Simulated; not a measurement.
# Sn2Lu2Ag2, LDA: a self-consistent calculation at fixed positions

Program: an electronic-structure code (development build), plane waves with its own PAW datasets. The cell is a crystal's, with a point defect. It was generated, and needn't be a real material.

## Input

Lengths are in Å, energies in eV and positions fractional. Keys for the starting density, mixing and convergence are left out.

```yaml
crystal:
  lattice:
    - [4.620131, 0.004339, 0.00566]
    - [-2.306308, 3.979307, 0.017287]
    - [0.008832, 0.036244, 7.245624]
  atoms:
    - { symbol: Sn, position: [0.353924, 0.667758, 0.283319] }
    - { symbol: Lu, position: [0.650136, 0.338709, 0.778167] }
    - { symbol: Lu, position: [0.033464, 0.023216, 0.00081] }
    - { symbol: Sn, position: [0.992676, 0.993921, 0.499561] }
    - { symbol: Ag, position: [0.32583, 0.662863, 0.686427] }
    - { symbol: Ag, position: [0.664965, 0.328897, 0.172464] }
kpoints:
  mp_grid: { grid: [5, 5, 3], shift: [0.0, 0.0, 0.5] }
magnetization:
  spin_polarized: false
scf:
  occupations: { method: fermi_dirac }
  lower_state_search: "off"
hamiltonian:
  pseudopotentials: { kind: paw }
  xc: lda
basis:
  ecutwfc: 420
```

## Result

- Free energy: -55661.7716 eV per cell, -9276.9619 eV per atom (its zero depends on the PAW datasets)
- Energy extrapolated to zero smearing: -55661.7036 eV per cell
- Valence electrons: 116
- k-points at the start of the run: 38
- Spin: not polarised

Electrons near each atom are the smooth valence density's integral over a sphere (radii in Å: Sn 1.40, Lu 1.40, Ag 1.40). The spheres may overlap, only waves up to 11 Å⁻¹ are summed, and the values aren't ionic charges.

| Atom | Electrons |
|---|---|
| Sn 1 | 12.34 |
| Lu 2 | 23.09 |
| Lu 3 | 22.94 |
| Sn 4 | 12.28 |
| Ag 5 | 18.31 |
| Ag 6 | 18.31 |

Long-wave Fourier components of the smooth valence density, as the integral over the cell of the density times exp(-iG·r), in electrons:

| h k l | d, Å | Re | Im |
|---|---|---|---|
| 0 0 1 | 7.245 | 13.4 | 11.0 |
| 1 0 0 | 3.999 | -2.83 | 3.89 |
| 1 -1 0 | 3.993 | 2.93 | -10.3 |
| 0 1 0 | 3.981 | -0.73 | -10.9 |
| 0 0 2 | 3.623 | -15.9 | -11.6 |
| 1 0 1 | 3.512 | 7.34 | 5.26 |
| 0 1 1 | 3.504 | 9.65 | -24.1 |
| 1 -1 -1 | 3.501 | 4.54 | -12.4 |
| 1 -1 1 | 3.493 | 12.0 | -20.1 |
| 1 0 -1 | 3.491 | 7.30 | 15.3 |
| 0 1 -1 | 3.474 | 6.50 | -11.6 |
| 1 0 2 | 2.695 | 41.7 | -4.81 |
| 0 1 2 | 2.693 | 42.5 | 7.98 |
| 1 -1 -2 | 2.687 | 37.8 | -0.35 |

This state isn't known to be the ground state.
